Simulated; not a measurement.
# GeS4SrLi2, HSE06: a self-consistent calculation at fixed positions

Program: an electronic-structure code (development build), plane waves with its own PAW datasets. The cell is strained, with displaced atoms. It was generated, and needn't be a real material.

## Input

Lengths are in Å, energies in eV and positions fractional. Keys for the starting density, mixing and convergence are left out.

```yaml
crystal:
  lattice:
    - [-3.312361, 3.312294, 3.952861]
    - [3.300453, -3.287518, 3.9219]
    - [3.267525, 3.242683, -3.93195]
  atoms:
    - { symbol: Ge, position: [0.475949, 0.517449, 0.989117] }
    - { symbol: S, position: [0.141913, 0.502796, 0.991585] }
    - { symbol: S, position: [0.433691, 0.44601, 0.614784] }
    - { symbol: S, position: [0.556468, 0.175797, 0.016375] }
    - { symbol: S, position: [0.845104, 0.841637, 0.394228] }
    - { symbol: Sr, position: [0.969865, 0.001175, 0.968315] }
    - { symbol: Li, position: [0.760735, 0.261962, 0.464227] }
    - { symbol: Li, position: [0.214007, 0.740039, 0.451049] }
kpoints:
  mp_grid: { grid: [2, 2, 3], shift: [0, 0, 0] }
magnetization:
  spin_polarized: false
scf:
  occupations: { method: fermi_dirac }
hamiltonian:
  pseudopotentials: { kind: paw }
  xc: hse06
basis:
  ecutwfc: 420
```

## Result

The hybrid ran on the mesh above. Its free energy and density were then corrected to a 4×4×4 mesh, by adding the change that a PBE run showed between the two meshes.

- Free energy: -11872.0209 eV per cell, -1484.0026 eV per atom (its zero depends on the PAW datasets)
- Valence electrons: 54
- k-points at the start of the run: 8
- Spin: not polarised

Electrons near each atom are the smooth valence density's integral over a sphere (radii in Å: Ge 1.40, S 1.32, Sr 1.40, Li 1.40). The spheres may overlap, only waves up to 11 Å⁻¹ are summed, and the values aren't ionic charges.

| Atom | Electrons |
|---|---|
| Ge 1 | 13.86 |
| S 2 | 5.61 |
| S 3 | 5.59 |
| S 4 | 5.43 |
| S 5 | 5.47 |
| Sr 6 | 7.96 |
| Li 7 | 2.83 |
| Li 8 | 2.79 |

Long-wave Fourier components of the smooth valence density, as its integral over the cell times exp(-iG·r), in electrons:

| h k l | d, Å | Re | Im |
|---|---|---|---|
| 1 0 0 | 5.053 | -7.11 | -0.38 |
| 1 0 -1 | 5.051 | -9.46 | -0.73 |
| 0 1 0 | 5.036 | -9.32 | -0.52 |
| 0 1 -1 | 5.022 | -8.75 | -0.49 |
| 1 -1 0 | 4.671 | 16.0 | 4.54 |
| 0 0 1 | 4.608 | 15.7 | 0.89 |
| 1 1 -1 | 3.937 | 8.35 | -0.20 |
| 1 -1 -1 | 3.284 | 10.2 | 1.04 |
| 1 -1 1 | 3.277 | 8.16 | 6.94 |
| 2 0 -1 | 3.020 | 18.2 | -6.87 |
| 0 2 -1 | 3.001 | 17.5 | -12.5 |
| 1 1 0 | 2.997 | 16.7 | 10.7 |
| 1 1 -2 | 2.990 | 15.5 | 5.06 |
| 2 -1 -1 | 2.769 | -2.60 | 2.57 |

This state isn't known to be the ground state.
